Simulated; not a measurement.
# Se2Mo, a composed functional: a self-consistent calculation at fixed positions

Program: an electronic-structure code (development build), plane waves with its own PAW datasets. The cell is strained, with displaced atoms. It was generated, and needn't be a real material.

## Input

Lengths are in Å, energies in eV and positions fractional. Keys for the starting density, mixing and convergence are left out.

```yaml
crystal:
  lattice:
    - [3.328565, -2.1e-05, -3.0e-06]
    - [-1.664301, 2.882748, 6.7e-05]
    - [-1.664296, 0.961071, 6.536076]
  atoms:
    - { symbol: Se, position: [0.737015, 0.235514, 0.253232] }
    - { symbol: Mo, position: [0.326128, 0.649129, 0.99601], spin: 2.0 }
    - { symbol: Se, position: [0.560097, 0.392875, 0.739675] }
kpoints:
  mp_grid: { grid: [4, 4, 2], shift: [0, 0, 0] }
magnetization:
  spin_polarized: true
scf:
  occupations: { method: fermi_dirac }
hamiltonian:
  pseudopotentials: { kind: paw }
  xc:
    exchange: pbe
    correlation: pbe
    exx: { coeff: 0.1, omega: 0.337 }
basis:
  ecutwfc: 420
```

## Result

The hybrid ran on the mesh above. Its free energy and density were then corrected to a 6×6×3 mesh, by adding the change that a PBE run showed between the two meshes.

- Free energy: -15898.1180 eV per cell, -5299.3727 eV per atom (its zero depends on the PAW datasets)
- Valence electrons: 46
- k-points at the start of the run: 20
- Spin: collinear, with every site's spin moment under 0.01 μB

Electrons near each atom are the smooth valence density's integral over a sphere (radii in Å: Se 1.40, Mo 1.40). The spheres may overlap, only waves up to 11 Å⁻¹ are summed, and the values aren't ionic charges.

| Atom | Electrons |
|---|---|
| Se 1 | 15.15 |
| Mo 2 | 12.75 |
| Se 3 | 15.16 |

Long-wave Fourier components of the smooth valence density, as its integral over the cell times exp(-iG·r), in electrons:

| h k l | d, Å | Re | Im |
|---|---|---|---|
| 0 0 1 | 6.536 | 10.9 | 0.28 |
| 0 0 2 | 3.268 | -14.4 | -0.60 |
| 0 1 0 | 2.852 | -11.6 | -11.2 |
| 1 -1 -1 | 2.852 | -12.4 | -8.54 |
| 1 0 0 | 2.852 | -14.0 | 7.90 |
| 0 1 1 | 2.766 | -7.62 | -2.80 |
| 1 -1 0 | 2.766 | -8.27 | -2.54 |
| 1 0 -1 | 2.766 | -9.21 | 2.11 |
| 1 -1 -2 | 2.485 | 3.48 | 14.6 |
| 1 0 1 | 2.485 | 3.90 | -13.9 |
| 0 1 -1 | 2.485 | 0.55 | 13.8 |
| 0 1 2 | 2.323 | 2.30 | 19.6 |
| 1 -1 1 | 2.323 | 5.19 | 18.7 |
| 1 0 -2 | 2.323 | 6.14 | -18.0 |

This state isn't known to be the ground state.
